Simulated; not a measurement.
# O3MnLa, HSE06: a self-consistent calculation at fixed positions

Program: an electronic-structure code (development build), plane waves with its own PAW datasets. The cell is a known structure type with other elements put in, at an estimated volume. It was generated, and needn't be a real material.

## Input

Lengths are in Å, energies in eV and positions fractional. Keys for the starting density, mixing and convergence are left out.

```yaml
crystal:
  lattice:
    - [3.906789, 0.0, 0.0]
    - [0.0, 3.906789, 0.0]
    - [0.0, 0.0, 3.906789]
  atoms:
    - { symbol: O, position: [0.5, 0.5, 0.0] }
    - { symbol: O, position: [0.0, 0.5, 0.5] }
    - { symbol: O, position: [0.5, 0.0, 0.5] }
    - { symbol: Mn, position: [0.5, 0.5, 0.5], spin: 4.5 }
    - { symbol: La, position: [0.0, 0.0, 0.0] }
kpoints:
  mp_grid: { grid: [3, 3, 3], shift: [0, 0, 0] }
magnetization:
  spin_polarized: true
scf:
  occupations: { method: fermi_dirac }
hamiltonian:
  pseudopotentials: { kind: paw }
  xc: hse06
basis:
  ecutwfc: 420
```

## Result

The hybrid ran on the mesh above. Its free energy and density were then corrected to a 5×5×5 mesh, by adding the change that a PBE run showed between the two meshes.

- Free energy: -11860.0584 eV per cell, -2372.0117 eV per atom (its zero depends on the PAW datasets)
- Valence electrons: 44
- k-points at the start of the run: 4
- Spin: collinear
- Total spin moment of the cell: about 4.1 μB

Electrons near each atom are the smooth valence density's integral over a sphere (radii in Å: O 0.95, Mn 1.40, La 1.40). The spheres may overlap, only waves up to 11 Å⁻¹ are summed, and the values aren't ionic charges. The spin moments are the program's own, from other spheres that don't overlap.

| Atom | Electrons | Spin moment, μB |
|---|---|---|
| O 1 | 5.75 | -0.01 |
| O 2 | 5.75 | -0.01 |
| O 3 | 5.75 | -0.01 |
| Mn 4 | 15.42 | 3.46 |
| La 5 | 8.00 | 0.01 |

Long-wave Fourier components of the smooth valence density, as its integral over the cell times exp(-iG·r), in electrons:

| h k l | d, Å | Re | Im |
|---|---|---|---|
| 0 0 1 | 3.907 | -11.2 | 0.00 |
| 0 1 0 | 3.907 | -11.2 | 0.00 |
| 1 0 0 | 3.907 | -11.2 | 0.00 |
| 0 1 1 | 2.763 | 8.85 | 0.00 |
| 0 1 -1 | 2.763 | 8.85 | 0.00 |
| 1 0 1 | 2.763 | 8.85 | 0.00 |
| 1 0 -1 | 2.763 | 8.85 | 0.00 |
| 1 1 0 | 2.763 | 8.85 | 0.00 |
| 1 -1 0 | 2.763 | 8.85 | 0.00 |
| 1 1 1 | 2.256 | 4.39 | 0.00 |
| 1 1 -1 | 2.256 | 4.39 | 0.00 |
| 1 -1 1 | 2.256 | 4.39 | 0.00 |
| 1 -1 -1 | 2.256 | 4.39 | 0.00 |
| 0 0 2 | 1.953 | 17.4 | 0.00 |

This state isn't known to be the ground state.
